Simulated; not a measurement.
# Co8Re4Sn2, r2SCAN: a self-consistent calculation at fixed positions

Program: an electronic-structure code (development build), plane waves with its own PAW datasets. The cell is a known structure type with other elements put in, at an estimated volume. It was generated, and needn't be a real material.

## Input

Lengths are in Å, energies in eV and positions fractional. Keys for the starting density, mixing and convergence are left out.

```yaml
crystal:
  lattice:
    - [5.483526, 0.0, 0.0]
    - [0.0, 9.776615, 0.0]
    - [0.0, 0.0, 3.157032]
  atoms:
    - { symbol: Co, position: [0.37, 0.31, 0.0] }
    - { symbol: Co, position: [0.63, 0.69, 0.0] }
    - { symbol: Co, position: [0.87, 0.19, 0.0] }
    - { symbol: Co, position: [0.13, 0.81, 0.0] }
    - { symbol: Re, position: [0.058, 0.32, 0.5] }
    - { symbol: Re, position: [0.942, 0.68, 0.5] }
    - { symbol: Re, position: [0.558, 0.18, 0.5] }
    - { symbol: Re, position: [0.442, 0.82, 0.5] }
    - { symbol: Sn, position: [0.0, 0.0, 0.0] }
    - { symbol: Sn, position: [0.5, 0.5, 0.0] }
    - { symbol: Co, position: [0.21, 0.05, 0.5] }
    - { symbol: Co, position: [0.79, 0.95, 0.5] }
    - { symbol: Co, position: [0.71, 0.45, 0.5] }
    - { symbol: Co, position: [0.29, 0.55, 0.5] }
kpoints:
  mp_grid: { grid: [4, 2, 6], shift: [0.0, 0.5, 0.0] }
magnetization:
  spin_polarized: false
scf:
  occupations: { method: fermi_dirac, width: 0.094 }
  lower_state_search: "off"
hamiltonian:
  pseudopotentials: { kind: paw }
  xc: r2scan
basis:
  ecutwfc: 500
```

## Result

- Free energy: -96615.4931 eV per cell, -6901.1066 eV per atom (its zero depends on the PAW datasets)
- Energy extrapolated to zero smearing: -96615.2815 eV per cell
- Valence electrons: 224
- k-points at the start of the run: 12
- Spin: not polarised

Electrons near each atom are the smooth valence density's integral over a sphere (radii in Å: Co 1.39, Re 1.40, Sn 1.40). The spheres may overlap, only waves up to 11 Å⁻¹ are summed, and the values aren't ionic charges.

| Atom | Electrons |
|---|---|
| Co 1 | 18.32 |
| Co 2 | 18.32 |
| Co 3 | 18.32 |
| Co 4 | 18.32 |
| Re 5 | 14.03 |
| Re 6 | 14.03 |
| Re 7 | 14.03 |
| Re 8 | 14.03 |
| Sn 9 | 15.27 |
| Sn 10 | 15.27 |
| Co 11 | 18.24 |
| Co 12 | 18.24 |
| Co 13 | 18.24 |
| Co 14 | 18.24 |

Long-wave Fourier components of the smooth valence density, as its integral over the cell times exp(-iG·r), in electrons:

| h k l | d, Å | Re | Im |
|---|---|---|---|
| 0 2 0 | 4.888 | -2.75 | 0.00 |
| 1 1 0 | 4.783 | 32.8 | 0.00 |
| 1 -1 0 | 4.783 | 32.8 | 0.00 |
| 1 2 0 | 3.649 | 6.83 | 0.00 |
| 1 -2 0 | 3.649 | -6.83 | 0.00 |
| 0 0 1 | 3.157 | -17.8 | 0.00 |
| 1 3 0 | 2.801 | 19.7 | 0.00 |
| 1 -3 0 | 2.801 | 19.7 | 0.00 |
| 2 0 0 | 2.742 | -8.24 | 0.00 |
| 0 2 1 | 2.652 | -40.2 | 0.00 |
| 0 2 -1 | 2.652 | -40.2 | 0.00 |
| 2 1 0 | 2.640 | 19.7 | 0.00 |
| 2 -1 0 | 2.640 | -19.7 | 0.00 |
| 1 1 1 | 2.635 | 26.3 | 0.00 |

This state isn't known to be the ground state.
